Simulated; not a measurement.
# Cl6Ru2, PBE: a self-consistent calculation at fixed positions

Program: an electronic-structure code (development build), plane waves with its own PAW datasets. The cell is strained, with displaced atoms. It was generated, and needn't be a real material.

## Input

Lengths are in Å, energies in eV and positions fractional. Keys for the starting density, mixing and convergence are left out.

```yaml
crystal:
  lattice:
    - [6.351748, -0.060362, -0.08532]
    - [-3.228149, 5.38222, 0.203969]
    - [-0.078745, 0.17191, 5.598592]
  atoms:
    - { symbol: Cl, position: [0.318647, 0.009133, 0.259022] }
    - { symbol: Cl, position: [0.313689, 0.287548, 0.758311] }
    - { symbol: Cl, position: [0.984826, 0.310218, 0.234351] }
    - { symbol: Cl, position: [0.695217, 0.013616, 0.694677] }
    - { symbol: Cl, position: [0.69128, 0.692384, 0.27517] }
    - { symbol: Cl, position: [0.998764, 0.696376, 0.759392] }
    - { symbol: Ru, position: [0.990684, 0.014542, 0.998107] }
    - { symbol: Ru, position: [0.994354, 0.992069, 0.50268] }
kpoints:
  mp_grid: { grid: [4, 4, 3], shift: [0.5, 0.5, 0.0] }
magnetization:
  spin_polarized: false
scf:
  occupations: { method: fermi_dirac, width: 0.0507 }
  lower_state_search: "off"
hamiltonian:
  pseudopotentials: { kind: paw }
  xc: pbe
basis:
  ecutwfc: 420
```

## Result

- Free energy: -18238.0600 eV per cell, -2279.7575 eV per atom (its zero depends on the PAW datasets)
- Energy extrapolated to zero smearing: -18238.0244 eV per cell
- Valence electrons: 74
- k-points at the start of the run: 24
- Spin: not polarised

Electrons near each atom are the smooth valence density's integral over a sphere (radii in Å: Cl 1.28, Ru 1.40). The spheres may overlap, only waves up to 11 Å⁻¹ are summed, and the values aren't ionic charges.

| Atom | Electrons |
|---|---|
| Cl 1 | 6.16 |
| Cl 2 | 6.27 |
| Cl 3 | 6.21 |
| Cl 4 | 6.24 |
| Cl 5 | 6.26 |
| Cl 6 | 6.24 |
| Ru 7 | 15.12 |
| Ru 8 | 15.33 |

Long-wave Fourier components of the smooth valence density, as the integral over the cell of the density times exp(-iG·r), in electrons:

| h k l | d, Å | Re | Im |
|---|---|---|---|
| 0 0 1 | 5.589 | -1.96 | 0.12 |
| 1 -1 0 | 5.502 | 29.1 | 0.49 |
| 1 0 0 | 5.416 | 29.4 | 2.05 |
| 0 1 0 | 5.344 | 30.5 | -1.45 |
| 1 -1 -1 | 4.032 | -1.16 | -0.02 |
| 0 1 1 | 3.985 | -1.71 | -1.83 |
| 1 0 1 | 3.905 | 2.08 | -1.14 |
| 1 0 -1 | 3.874 | 0.90 | -2.51 |
| 1 -1 1 | 3.819 | 0.76 | 1.61 |
| 0 1 -1 | 3.751 | -2.04 | -3.24 |
| 2 -1 0 | 3.175 | 8.17 | 2.31 |
| 1 -2 0 | 3.131 | 9.82 | 1.14 |
| 1 1 0 | 3.083 | 9.23 | 0.46 |
| 1 -2 -1 | 2.812 | 15.9 | 2.28 |

This state isn't known to be the ground state.
